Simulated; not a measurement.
# Ru4La2, PBE: a self-consistent calculation at fixed positions

Program: an electronic-structure code (development build), plane waves with its own PAW datasets. The cell is strained, with displaced atoms. It was generated, and needn't be a real material.

## Input

Lengths are in Å, energies in eV and positions fractional. Keys for the starting density, mixing and convergence are left out.

```yaml
crystal:
  lattice:
    - [-0.118864, 3.879443, 3.805408]
    - [3.597965, -0.040013, 3.726557]
    - [3.849141, 4.051768, -0.291189]
  atoms:
    - { symbol: Ru, position: [0.613998, 0.625445, 0.638613] }
    - { symbol: Ru, position: [0.130074, 0.627413, 0.620245] }
    - { symbol: Ru, position: [0.632248, 0.614576, 0.107275] }
    - { symbol: Ru, position: [0.63409, 0.118822, 0.629165] }
    - { symbol: La, position: [0.001161, 0.988433, 0.989354] }
    - { symbol: La, position: [0.248462, 0.261141, 0.245472] }
kpoints:
  mp_grid: { grid: [4, 4, 4], shift: [0.5, 0.0, 0.5] }
magnetization:
  spin_polarized: false
scf:
  occupations: { method: fermi_dirac, width: 0.0567 }
  lower_state_search: "off"
hamiltonian:
  pseudopotentials: { kind: paw }
  xc: pbe
basis:
  ecutwfc: 420
```

## Result

- Free energy: -36015.3769 eV per cell, -6002.5628 eV per atom (its zero depends on the PAW datasets)
- Energy extrapolated to zero smearing: -36015.3342 eV per cell
- Valence electrons: 86
- k-points at the start of the run: 32
- Spin: not polarised

Electrons near each atom are the smooth valence density's integral over a sphere (radii in Å: Ru 1.40, La 1.40). The spheres may overlap, only waves up to 11 Å⁻¹ are summed, and the values aren't ionic charges.

| Atom | Electrons |
|---|---|
| Ru 1 | 15.17 |
| Ru 2 | 15.14 |
| Ru 3 | 15.12 |
| Ru 4 | 15.14 |
| La 5 | 8.39 |
| La 6 | 8.37 |

Long-wave Fourier components of the smooth valence density, as its integral over the cell times exp(-iG·r), in electrons:

| h k l | d, Å | Re | Im |
|---|---|---|---|
| 0 0 1 | 4.768 | -9.24 | 13.5 |
| 1 0 0 | 4.503 | -11.0 | 11.0 |
| 0 1 0 | 4.366 | -11.6 | 11.5 |
| 1 1 1 | 4.314 | -10.0 | -10.9 |
| 1 0 1 | 3.980 | -1.95 | 0.23 |
| 1 1 0 | 3.894 | 1.79 | 0.73 |
| 0 1 1 | 3.769 | -3.08 | 0.92 |
| 0 1 -1 | 2.858 | 7.19 | -0.16 |
| 1 0 -1 | 2.846 | 7.10 | 2.82 |
| 1 1 2 | 2.779 | 7.03 | -1.08 |
| 2 1 1 | 2.715 | 6.42 | 0.21 |
| 1 -1 0 | 2.696 | 6.35 | 0.64 |
| 1 2 1 | 2.588 | 5.53 | 1.87 |
| 1 0 2 | 2.462 | 13.7 | 13.6 |

This state isn't known to be the ground state.
